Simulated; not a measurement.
# IBi2O4YbBr, r2SCAN: a self-consistent calculation at fixed positions

Program: an electronic-structure code (development build), plane waves with its own PAW datasets. The cell is a crystal's, with a point defect. It was generated, and needn't be a real material.

## Input

Lengths are in Å, energies in eV and positions fractional. Keys for the starting density, mixing and convergence are left out.

```yaml
crystal:
  lattice:
    - [4.254484, 0.080008, -0.089628]
    - [0.080008, 4.251762, -0.060217]
    - [-0.212607, -0.142841, 10.072344]
  atoms:
    - { symbol: I, position: [0.994085, 0.998539, 0.479738] }
    - { symbol: Bi, position: [0.500877, 0.507091, 0.723671] }
    - { symbol: Bi, position: [0.470496, 0.486468, 0.257847] }
    - { symbol: O, position: [0.511401, 0.981194, 0.856897] }
    - { symbol: O, position: [0.998614, 0.484885, 0.866747] }
    - { symbol: O, position: [0.518377, 0.00246, 0.144046] }
    - { symbol: O, position: [0.991018, 0.505418, 0.139744] }
    - { symbol: Yb, position: [0.023623, 0.004467, 0.998208] }
    - { symbol: Br, position: [0.643234, 0.499566, 0.503488] }
kpoints:
  mp_grid: { grid: [4, 4, 2], shift: [0.0, 0.0, 0.5] }
magnetization:
  spin_polarized: false
scf:
  occupations: { method: fermi_dirac }
  lower_state_search: standard
hamiltonian:
  pseudopotentials: { kind: paw }
  xc: r2scan
total_charge: 1
basis:
  ecutwfc: 500
```

## Result

- Free energy: -51227.3960 eV per cell, -5691.9329 eV per atom (its zero depends on the PAW datasets)
- Energy extrapolated to zero smearing: -51227.2166 eV per cell
- Valence electrons: 101
- k-points at the start of the run: 16
- Spin: not polarised

Electrons near each atom are the smooth valence density's integral over a sphere (radii in Å: I 1.40, Bi 1.40, O 0.95, Yb 1.40, Br 1.40). The spheres may overlap, only waves up to 11 Å⁻¹ are summed, and the values aren't ionic charges.

| Atom | Electrons |
|---|---|
| I 1 | 15.12 |
| Bi 2 | 12.63 |
| Bi 3 | 12.55 |
| O 4 | 5.47 |
| O 5 | 5.46 |
| O 6 | 5.51 |
| O 7 | 5.50 |
| Yb 8 | 21.63 |
| Br 9 | 6.55 |

Long-wave Fourier components of the smooth valence density, as its integral over the cell times exp(-iG·r), in electrons:

| h k l | d, Å | Re | Im |
|---|---|---|---|
| 0 0 1 | 10.063 | 12.7 | -1.99 |
| 0 0 2 | 5.031 | 12.3 | 1.24 |
| 1 0 0 | 4.250 | 8.53 | 0.53 |
| 0 1 0 | 4.248 | 6.95 | -0.64 |
| 1 0 -1 | 3.974 | 12.9 | -3.90 |
| 0 1 -1 | 3.953 | 13.6 | 0.73 |
| 0 1 1 | 3.876 | 11.0 | -1.77 |
| 1 0 1 | 3.858 | 9.88 | -6.94 |
| 0 0 3 | 3.354 | -7.72 | -1.72 |
| 1 0 -2 | 3.315 | 42.1 | -3.49 |
| 0 1 -2 | 3.290 | 39.9 | -5.24 |
| 0 1 2 | 3.203 | 39.4 | 4.87 |
| 1 0 2 | 3.182 | 42.3 | 6.54 |
| 1 1 0 | 3.061 | 25.8 | -3.15 |

This state isn't known to be the ground state.
